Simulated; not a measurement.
# TbClO4Bi2, r2SCAN: a self-consistent calculation at fixed positions

Program: an electronic-structure code (development build), plane waves with its own PAW datasets. The cell is a known structure type with other elements put in, at an estimated volume. It was generated, and needn't be a real material.

## Input

Lengths are in Å, energies in eV and positions fractional. Keys for the starting density, mixing and convergence are left out.

```yaml
crystal:
  lattice:
    - [3.85429755, 0.0, 0.0]
    - [0.0, 3.85429755, 0.0]
    - [0.0, 0.0, 8.89653524]
  atoms:
    - { symbol: Tb, position: [0.0, 0.0, 0.0] }
    - { symbol: Cl, position: [0.0, 0.0, 0.5] }
    - { symbol: O, position: [0.5, 0.0, 0.847] }
    - { symbol: O, position: [0.0, 0.5, 0.847] }
    - { symbol: O, position: [0.5, 0.0, 0.153] }
    - { symbol: O, position: [0.0, 0.5, 0.153] }
    - { symbol: Bi, position: [0.5, 0.5, 0.7191] }
    - { symbol: Bi, position: [0.5, 0.5, 0.2809] }
kpoints:
  mp_grid: { grid: [5, 5, 2], shift: [0.5, 0.5, 0.0] }
magnetization:
  spin_polarized: false
scf:
  occupations: { method: fermi_dirac }
  lower_state_search: standard
hamiltonian:
  pseudopotentials: { kind: paw }
  xc: r2scan
basis:
  ecutwfc: 500
```

## Result

- Free energy: -38138.2171 eV per cell, -4767.2771 eV per atom (its zero depends on the PAW datasets)
- Energy extrapolated to zero smearing: -38138.2170 eV per cell
- Valence electrons: 80
- k-points at the start of the run: 26 (the crystal's symmetry wasn't imposed)
- Spin: not polarised

Electrons near each atom are the smooth valence density's integral over a sphere (radii in Å: Tb 1.40, Cl 1.28, O 0.95, Bi 1.40). The spheres may overlap, only waves up to 11 Å⁻¹ are summed, and the values aren't ionic charges.

| Atom | Electrons |
|---|---|
| Tb 1 | 16.85 |
| Cl 2 | 6.21 |
| O 3 | 5.74 |
| O 4 | 5.73 |
| O 5 | 5.74 |
| O 6 | 5.73 |
| Bi 7 | 12.70 |
| Bi 8 | 12.70 |

Long-wave Fourier components of the smooth valence density, as its integral over the cell times exp(-iG·r), in electrons:

| h k l | d, Å | Re | Im |
|---|---|---|---|
| 0 0 1 | 8.896 | 19.3 | 0.00 |
| 0 0 2 | 4.448 | -7.35 | 0.00 |
| 0 1 0 | 3.854 | -1.05 | 0.00 |
| 1 0 0 | 3.854 | -1.05 | 0.00 |
| 0 1 1 | 3.537 | 12.3 | 0.00 |
| 0 1 -1 | 3.537 | 12.3 | 0.00 |
| 1 0 1 | 3.537 | 12.3 | 0.00 |
| 1 0 -1 | 3.537 | 12.3 | 0.00 |
| 0 0 3 | 2.966 | -0.88 | 0.00 |
| 0 1 2 | 2.913 | 28.7 | 0.00 |
| 0 1 -2 | 2.913 | 28.7 | 0.00 |
| 1 0 2 | 2.913 | 28.7 | 0.00 |
| 1 0 -2 | 2.913 | 28.7 | 0.00 |
| 1 1 0 | 2.725 | 10.8 | 0.00 |

This state isn't known to be the ground state.
